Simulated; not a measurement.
# Zr8P8, r2SCAN: a self-consistent calculation at fixed positions

Program: an electronic-structure code (development build), plane waves with its own PAW datasets. The cell is a slab in vacuum. It was generated, and needn't be a real material.

## Input

Lengths are in Å, energies in eV and positions fractional. Keys for the starting density, mixing and convergence are left out.

```yaml
crystal:
  lattice:
    - [5.178378, 0.0, 0.0]
    - [-0.525732, -10.624362, 0.0]
    - [0.0, 0.0, 20.26270857]
  atoms:
    - { symbol: Zr, position: [0.401692, 0.854927, 0.55277827] }
    - { symbol: Zr, position: [0.902906, 0.896539, 0.44529042] }
    - { symbol: Zr, position: [0.622012, 0.403439, 0.44402193] }
    - { symbol: Zr, position: [0.136764, 0.349853, 0.55622245] }
    - { symbol: Zr, position: [0.676714, 0.158072, 0.55464101] }
    - { symbol: Zr, position: [0.17786, 0.606077, 0.44383293] }
    - { symbol: Zr, position: [0.347116, 0.097157, 0.44072367] }
    - { symbol: Zr, position: [0.871955, 0.653976, 0.5554858] }
    - { symbol: P, position: [0.929408, 0.910933, 0.58051018] }
    - { symbol: P, position: [0.405059, 0.837958, 0.41948982] }
    - { symbol: P, position: [0.110072, 0.335892, 0.42042779] }
    - { symbol: P, position: [0.632354, 0.407011, 0.5773851] }
    - { symbol: P, position: [0.183177, 0.086812, 0.57579575] }
    - { symbol: P, position: [0.654329, 0.663228, 0.42189671] }
    - { symbol: P, position: [0.857814, 0.164865, 0.42437392] }
    - { symbol: P, position: [0.378058, 0.588099, 0.57275593] }
kpoints:
  mp_grid: { grid: [4, 2, 1], shift: [0.5, 0.5, 0.0] }
magnetization:
  spin_polarized: false
scf:
  occupations: { method: fermi_dirac }
  lower_state_search: "off"
hamiltonian:
  pseudopotentials: { kind: paw }
  xc: r2scan
efield:
  axis: 3
  dipole_correction: true
  amplitude: 0.135
basis:
  ecutwfc: 500
```

## Result

- Free energy: -39643.8823 eV per cell, -2477.7426 eV per atom (its zero depends on the PAW datasets)
- Energy extrapolated to zero smearing: -39643.7351 eV per cell
- Valence electrons: 136
- k-points at the start of the run: 4
- Spin: not polarised

Electrons near each atom are the smooth valence density's integral over a sphere (radii in Å: Zr 1.40, P 1.39). The spheres may overlap, only waves up to 11 Å⁻¹ are summed, and the values aren't ionic charges.

| Atom | Electrons |
|---|---|
| Zr 1 | 9.97 |
| Zr 2 | 9.98 |
| Zr 3 | 9.95 |
| Zr 4 | 9.97 |
| Zr 5 | 10.03 |
| Zr 6 | 10.08 |
| Zr 7 | 10.02 |
| Zr 8 | 10.02 |
| P 9 | 4.72 |
| P 10 | 4.73 |
| P 11 | 4.74 |
| P 12 | 4.70 |
| P 13 | 4.70 |
| P 14 | 4.68 |
| P 15 | 4.74 |
| P 16 | 4.62 |

Long-wave Fourier components of the smooth valence density, as its integral over the cell times exp(-iG·r), in electrons:

| h k l | d, Å | Re | Im |
|---|---|---|---|
| 0 0 1 | 20.263 | -123 | -0.75 |
| 0 1 0 | 10.624 | 0.21 | 0.44 |
| 0 0 2 | 10.131 | 88.8 | 1.06 |
| 0 1 1 | 9.409 | 0.33 | -0.57 |
| 0 1 -1 | 9.409 | -0.64 | -0.37 |
| 0 1 2 | 7.332 | -0.82 | 0.78 |
| 0 1 -2 | 7.332 | 0.86 | 0.36 |
| 0 0 3 | 6.754 | -44.5 | -0.77 |
| 0 1 3 | 5.700 | 1.09 | -1.02 |
| 0 1 -3 | 5.700 | -0.89 | -0.41 |
| 0 2 0 | 5.312 | -1.64 | 0.69 |
| 1 0 0 | 5.172 | 0.14 | -1.72 |
| 0 2 1 | 5.138 | 0.97 | -2.38 |
| 0 2 -1 | 5.138 | 2.03 | 1.20 |

This state isn't known to be the ground state.
